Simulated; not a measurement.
# Si4Li4Ga4, PBE: a self-consistent calculation at fixed positions

Program: an electronic-structure code (development build), plane waves with its own PAW datasets. The cell is strained, with displaced atoms. It was generated, and needn't be a real material.

## Input

Lengths are in Å, energies in eV and positions fractional. Keys for the starting density, mixing and convergence are left out.

```yaml
crystal:
  lattice:
    - [-2.842237, 6.04681, 3.041398]
    - [3.149951, -3.076205, 6.496112]
    - [2.92196, 3.020256, 0.086021]
  atoms:
    - { symbol: Si, position: [0.265736, 0.332791, 0.922252] }
    - { symbol: Si, position: [0.300077, 0.874362, 0.382326] }
    - { symbol: Si, position: [0.728698, 0.115871, 0.622794] }
    - { symbol: Si, position: [0.749601, 0.591072, 0.189986] }
    - { symbol: Li, position: [0.00604, 0.961559, 0.030503] }
    - { symbol: Li, position: [0.985669, 0.522063, 0.534682] }
    - { symbol: Li, position: [0.484318, 0.785183, 0.8267] }
    - { symbol: Li, position: [0.513093, 0.255759, 0.196388] }
    - { symbol: Ga, position: [0.127582, 0.155156, 0.571838] }
    - { symbol: Ga, position: [0.097157, 0.689193, 0.000113] }
    - { symbol: Ga, position: [0.608595, 0.93158, 0.220192] }
    - { symbol: Ga, position: [0.600919, 0.423004, 0.672342] }
kpoints:
  mp_grid: { grid: [3, 3, 5], shift: [0.0, 0.5, 0.0] }
magnetization:
  spin_polarized: false
scf:
  occupations: { method: fermi_dirac }
  lower_state_search: "off"
hamiltonian:
  pseudopotentials: { kind: paw }
  xc: pbe
basis:
  ecutwfc: 420
```

## Result

- Free energy: -18492.3969 eV per cell, -1541.0331 eV per atom (its zero depends on the PAW datasets)
- Energy extrapolated to zero smearing: -18492.3554 eV per cell
- Valence electrons: 80
- k-points at the start of the run: 23
- Spin: not polarised

Electrons near each atom are the smooth valence density's integral over a sphere (radii in Å: Si 1.40, Li 1.40, Ga 1.40). The spheres may overlap, only waves up to 11 Å⁻¹ are summed, and the values aren't ionic charges.

| Atom | Electrons |
|---|---|
| Si 1 | 3.18 |
| Si 2 | 3.38 |
| Si 3 | 3.08 |
| Si 4 | 3.25 |
| Li 5 | 2.83 |
| Li 6 | 2.73 |
| Li 7 | 2.89 |
| Li 8 | 2.90 |
| Ga 9 | 12.02 |
| Ga 10 | 12.04 |
| Ga 11 | 12.35 |
| Ga 12 | 12.29 |

Long-wave Fourier components of the smooth valence density, as the integral over the cell of the density times exp(-iG·r), in electrons:

| h k l | d, Å | Re | Im |
|---|---|---|---|
| 0 1 0 | 7.760 | 3.40 | 0.63 |
| 1 0 0 | 6.850 | -2.52 | -0.63 |
| 1 -1 0 | 5.561 | 0.17 | -6.32 |
| 1 1 0 | 4.794 | -0.44 | 0.85 |
| 1 0 1 | 4.071 | 7.92 | 1.79 |
| 0 0 1 | 3.958 | -0.52 | 2.53 |
| 0 2 0 | 3.880 | 1.23 | 1.04 |
| 1 -1 1 | 3.640 | -3.44 | 10.1 |
| 0 1 1 | 3.620 | 9.36 | 5.41 |
| 1 -2 0 | 3.614 | 3.52 | 41.7 |
| 1 1 1 | 3.571 | 6.87 | 36.3 |
| 0 1 -1 | 3.439 | -12.4 | 31.9 |
| 2 0 0 | 3.425 | 10.1 | -36.5 |
| 2 -1 0 | 3.321 | -0.47 | -6.65 |

This state isn't known to be the ground state.
